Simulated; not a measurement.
# N2Ti2Bi2, a composed functional: a self-consistent calculation at fixed positions

Program: an electronic-structure code (development build), plane waves with its own PAW datasets. The cell is a known structure type with other elements put in, at an estimated volume. It was generated, and needn't be a real material.

## Input

Lengths are in Å, energies in eV and positions fractional. Keys for the starting density, mixing and convergence are left out.

```yaml
crystal:
  lattice:
    - [3.66061119, 0.0, 0.0]
    - [0.0, 3.26491998, 0.0]
    - [0.0, 0.0, 8.31788226]
  atoms:
    - { symbol: "N", position: [0.0, 0.0, 0.97] }
    - { symbol: "N", position: [0.5, 0.5, 0.03] }
    - { symbol: Ti, position: [0.0, 0.5, 0.08], spin: 1.0 }
    - { symbol: Ti, position: [0.5, 0.0, 0.92], spin: 1.0 }
    - { symbol: Bi, position: [0.0, 0.0, 0.315] }
    - { symbol: Bi, position: [0.5, 0.5, 0.685] }
kpoints:
  mp_grid: { grid: [5, 6, 2], shift: [0, 0, 0] }
magnetization:
  spin_polarized: true
scf:
  occupations: { method: fermi_dirac, width: 0.0829 }
hamiltonian:
  pseudopotentials: { kind: paw }
  xc:
    exchange: pbe
    correlation: pbe
    exx: { coeff: 0.17, omega: 0.121 }
basis:
  ecutwfc: 420
```

## Result

- Free energy: -30564.5261 eV per cell, -5094.0877 eV per atom (its zero depends on the PAW datasets)
- Energy extrapolated to zero smearing: -30564.4917 eV per cell
- Valence electrons: 64
- k-points at the start of the run: 24
- Spin: collinear, with every site's spin moment under 0.01 μB

Electrons near each atom are the smooth valence density's integral over a sphere (radii in Å: N 1.02, Ti 1.40, Bi 1.40). The spheres may overlap, only waves up to 11 Å⁻¹ are summed, and the values aren't ionic charges.

| Atom | Electrons |
|---|---|
| N 1 | 5.33 |
| N 2 | 5.33 |
| Ti 3 | 12.74 |
| Ti 4 | 12.74 |
| Bi 5 | 12.99 |
| Bi 6 | 12.99 |

Long-wave Fourier components of the smooth valence density, as its integral over the cell times exp(-iG·r), in electrons:

| h k l | d, Å | Re | Im |
|---|---|---|---|
| 0 0 1 | 8.318 | 17.9 | 0.00 |
| 0 0 2 | 4.159 | 3.14 | 0.00 |
| 1 0 1 | 3.350 | 0.00 | -22.4 |
| 1 0 -1 | 3.350 | 0.00 | 22.4 |
| 0 1 1 | 3.039 | 0.00 | -6.20 |
| 0 1 -1 | 3.039 | 0.00 | 6.20 |
| 0 0 3 | 2.773 | 19.8 | 0.00 |
| 1 0 2 | 2.748 | 0.00 | 1.23 |
| 1 0 -2 | 2.748 | 0.00 | -1.23 |
| 0 1 2 | 2.568 | 0.00 | 22.5 |
| 0 1 -2 | 2.568 | 0.00 | -22.5 |
| 1 1 0 | 2.437 | 5.81 | 0.00 |
| 1 -1 0 | 2.437 | 5.81 | 0.00 |
| 1 1 1 | 2.338 | -9.34 | 0.00 |

This state isn't known to be the ground state.
